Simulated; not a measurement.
# BiKS2, r2SCAN: a self-consistent calculation at fixed positions

Program: an electronic-structure code (development build), plane waves with its own PAW datasets. The cell matches entry 1559617 of the Crystallography Open Database, at 1.019 times its volume per atom.

## Input

Lengths are in Å, energies in eV and positions fractional. Keys for the starting density, mixing and convergence are left out.

```yaml
crystal:
  lattice:
    - [2.077631, 3.598557, 0.0]
    - [-2.077631, 3.598557, 0.0]
    - [0.0, -2.399038, 7.410663]
  atoms:
    - { symbol: Bi, position: [0.0, 0.0, 0.0] }
    - { symbol: K, position: [0.5, 0.5, 0.5] }
    - { symbol: S, position: [0.73773, 0.73773, 0.21319] }
    - { symbol: S, position: [0.26227, 0.26227, 0.78681] }
kpoints:
  mp_grid: { grid: [5, 5, 3], shift: [0.0, 0.0, 0.5] }
magnetization:
  spin_polarized: false
scf:
  occupations: { method: gaussian, width: 0.0501 }
  lower_state_search: "off"
hamiltonian:
  pseudopotentials: { kind: paw }
  xc: r2scan
basis:
  ecutwfc: 500
```

## Result

- Free energy: -15768.8828 eV per cell, -3942.2207 eV per atom (its zero depends on the PAW datasets)
- Energy extrapolated to zero smearing: -15768.8828 eV per cell
- Valence electrons: 36
- k-points at the start of the run: 24
- Spin: not polarised

Electrons near each atom are the smooth valence density's integral over a sphere (radii in Å: Bi 1.40, K 1.40, S 1.32). The spheres may overlap, only waves up to 11 Å⁻¹ are summed, and the values aren't ionic charges.

| Atom | Electrons |
|---|---|
| Bi 1 | 12.56 |
| K 2 | 7.85 |
| S 3 | 5.27 |
| S 4 | 5.27 |

Long-wave Fourier components of the smooth valence density, as the integral over the cell of the density times exp(-iG·r), in electrons:

| h k l | d, Å | Re | Im |
|---|---|---|---|
| 0 0 1 | 7.411 | 7.67 | 0.00 |
| 0 0 2 | 3.705 | 8.90 | 0.00 |
| 0 1 0 | 3.552 | 2.82 | 0.00 |
| 1 0 0 | 3.552 | 2.82 | 0.00 |
| 1 1 -1 | 3.552 | 2.82 | 0.00 |
| 0 1 -1 | 3.424 | 8.03 | 0.00 |
| 1 0 -1 | 3.424 | 8.03 | 0.00 |
| 1 1 0 | 3.424 | 8.03 | 0.00 |
| 0 1 1 | 3.021 | 18.1 | 0.00 |
| 1 0 1 | 3.021 | 18.1 | 0.00 |
| 1 1 -2 | 3.021 | 18.1 | 0.00 |
| 0 1 -2 | 2.797 | 0.82 | 0.00 |
| 1 0 -2 | 2.797 | 0.82 | 0.00 |
| 1 1 1 | 2.797 | 0.82 | 0.00 |

This state isn't known to be the ground state.
